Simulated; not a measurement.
# C3Mo8, PBE: a self-consistent calculation at fixed positions

Program: an electronic-structure code (development build), plane waves with its own PAW datasets. The cell is a crystal's, with a point defect. It was generated, and needn't be a real material.

## Input

Lengths are in Å, energies in eV and positions fractional. Keys for the starting density, mixing and convergence are left out.

```yaml
crystal:
  lattice:
    - [4.764015, -0.014798, 0.099152]
    - [-0.018829, 5.966856, -0.216079]
    - [0.109099, -0.18685, 5.338126]
  atoms:
    - { symbol: C, position: [0.941391, 0.38719, 0.224453] }
    - { symbol: C, position: [0.549576, 0.110651, 0.765572] }
    - { symbol: C, position: [0.016872, 0.656273, 0.742413] }
    - { symbol: Mo, position: [0.242674, 0.128223, 0.069476] }
    - { symbol: Mo, position: [0.264666, 0.409315, 0.548525] }
    - { symbol: Mo, position: [0.747068, 0.35774, 0.901339] }
    - { symbol: Mo, position: [0.74778, 0.127438, 0.406137] }
    - { symbol: Mo, position: [0.789901, 0.889061, 0.949767] }
    - { symbol: Mo, position: [0.710399, 0.641931, 0.435678] }
    - { symbol: Mo, position: [0.281273, 0.63753, 0.106751] }
    - { symbol: Mo, position: [0.23013, 0.847945, 0.567831] }
kpoints:
  mp_grid: { grid: [4, 3, 4], shift: [0.0, 0.5, 0.0] }
magnetization:
  spin_polarized: false
scf:
  occupations: { method: fermi_dirac }
  lower_state_search: "off"
hamiltonian:
  pseudopotentials: { kind: paw }
  xc: pbe
basis:
  ecutwfc: 420
```

## Result

- Free energy: -40397.8401 eV per cell, -3672.5309 eV per atom (its zero depends on the PAW datasets)
- Energy extrapolated to zero smearing: -40397.7120 eV per cell
- Valence electrons: 124
- k-points at the start of the run: 26
- Spin: not polarised

Electrons near each atom are the smooth valence density's integral over a sphere (radii in Å: C 1.06, Mo 1.40). The spheres may overlap, only waves up to 11 Å⁻¹ are summed, and the values aren't ionic charges.

| Atom | Electrons |
|---|---|
| C 1 | 4.09 |
| C 2 | 4.20 |
| C 3 | 4.35 |
| Mo 4 | 12.78 |
| Mo 5 | 12.84 |
| Mo 6 | 13.20 |
| Mo 7 | 12.85 |
| Mo 8 | 13.01 |
| Mo 9 | 12.90 |
| Mo 10 | 12.67 |
| Mo 11 | 13.20 |

Long-wave Fourier components of the smooth valence density, as its integral over the cell times exp(-iG·r), in electrons:

| h k l | d, Å | Re | Im |
|---|---|---|---|
| 0 1 0 | 5.956 | -2.01 | 1.27 |
| 0 0 1 | 5.324 | -1.13 | -1.12 |
| 1 0 0 | 4.761 | 1.51 | 1.48 |
| 0 1 -1 | 4.117 | 7.09 | -6.14 |
| 0 1 1 | 3.837 | 4.99 | -3.65 |
| 1 -1 0 | 3.726 | -4.81 | 1.96 |
| 1 1 0 | 3.711 | 6.09 | 5.91 |
| 1 0 1 | 3.623 | 0.98 | 2.45 |
| 1 0 -1 | 3.479 | 4.86 | 1.65 |
| 1 -1 1 | 3.169 | 10.2 | -5.38 |
| 1 1 -1 | 3.062 | 4.44 | -1.59 |
| 1 1 1 | 3.027 | -6.72 | -1.79 |
| 0 2 0 | 2.978 | -3.17 | -3.27 |
| 1 -1 -1 | 2.949 | -7.26 | 1.04 |

This state isn't known to be the ground state.
